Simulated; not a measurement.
# Ir2Eu4Ga6, PBE: a self-consistent calculation at fixed positions

Program: an electronic-structure code (development build), plane waves with its own PAW datasets. The cell is strained, with displaced atoms. It was generated, and needn't be a real material.

## Input

Lengths are in Å, energies in eV and positions fractional. Keys for the starting density, mixing and convergence are left out.

```yaml
crystal:
  lattice:
    - [5.609957, -0.082041, -0.061134]
    - [-2.876028, 5.010105, -0.020501]
    - [-0.093567, -0.090252, 8.721624]
  atoms:
    - { symbol: Ir, position: [0.001261, 0.982428, 0.028821] }
    - { symbol: Ir, position: [0.022579, 0.031632, 0.501442] }
    - { symbol: Eu, position: [0.637518, 0.328891, 0.531462] }
    - { symbol: Eu, position: [0.310822, 0.650832, 0.021349] }
    - { symbol: Eu, position: [0.660845, 0.341736, 0.922724] }
    - { symbol: Eu, position: [0.357896, 0.711672, 0.446453] }
    - { symbol: Ga, position: [0.32956, 0.160228, 0.286153] }
    - { symbol: Ga, position: [0.128331, 0.240316, 0.724363] }
    - { symbol: Ga, position: [0.838192, 0.164545, 0.26203] }
    - { symbol: Ga, position: [0.657078, 0.871827, 0.760101] }
    - { symbol: Ga, position: [0.827477, 0.67526, 0.231025] }
    - { symbol: Ga, position: [0.129476, 0.828661, 0.76646] }
kpoints:
  mp_grid: { grid: [4, 4, 2], shift: [0.5, 0.0, 0.5] }
magnetization:
  spin_polarized: false
scf:
  occupations: { method: fermi_dirac }
  lower_state_search: "off"
hamiltonian:
  pseudopotentials: { kind: paw }
  xc: pbe
basis:
  ecutwfc: 420
```

## Result

- Free energy: -81613.9563 eV per cell, -6801.1630 eV per atom (its zero depends on the PAW datasets)
- Energy extrapolated to zero smearing: -81612.3863 eV per cell
- Valence electrons: 180
- k-points at the start of the run: 16
- Spin: not polarised

Electrons near each atom are the smooth valence density's integral over a sphere (radii in Å: Ir 1.40, Eu 1.40, Ga 1.40). The spheres may overlap, only waves up to 11 Å⁻¹ are summed, and the values aren't ionic charges.

| Atom | Electrons |
|---|---|
| Ir 1 | 15.92 |
| Ir 2 | 16.17 |
| Eu 3 | 14.96 |
| Eu 4 | 14.83 |
| Eu 5 | 14.83 |
| Eu 6 | 14.79 |
| Ga 7 | 12.32 |
| Ga 8 | 12.60 |
| Ga 9 | 12.13 |
| Ga 10 | 12.14 |
| Ga 11 | 12.22 |
| Ga 12 | 12.22 |

Long-wave Fourier components of the smooth valence density, as its integral over the cell times exp(-iG·r), in electrons:

| h k l | d, Å | Re | Im |
|---|---|---|---|
| 0 0 1 | 8.719 | -3.20 | 0.59 |
| 0 1 0 | 4.967 | 23.2 | -2.72 |
| 1 -1 0 | 4.945 | 16.2 | -5.05 |
| 1 0 0 | 4.823 | 13.5 | -0.67 |
| 0 0 2 | 4.359 | 4.02 | 9.23 |
| 0 1 -1 | 4.355 | -3.63 | 9.06 |
| 1 -1 -1 | 4.318 | 2.04 | 0.51 |
| 1 -1 1 | 4.285 | -5.17 | -2.27 |
| 0 1 1 | 4.277 | -8.49 | 13.4 |
| 1 0 -1 | 4.274 | 1.04 | 3.56 |
| 1 0 1 | 4.169 | 9.61 | 2.44 |
| 0 1 -2 | 3.311 | -12.7 | 3.98 |
| 1 -1 -2 | 3.285 | -10.4 | 11.9 |
| 1 0 -2 | 3.282 | -10.8 | 4.59 |

This state isn't known to be the ground state.
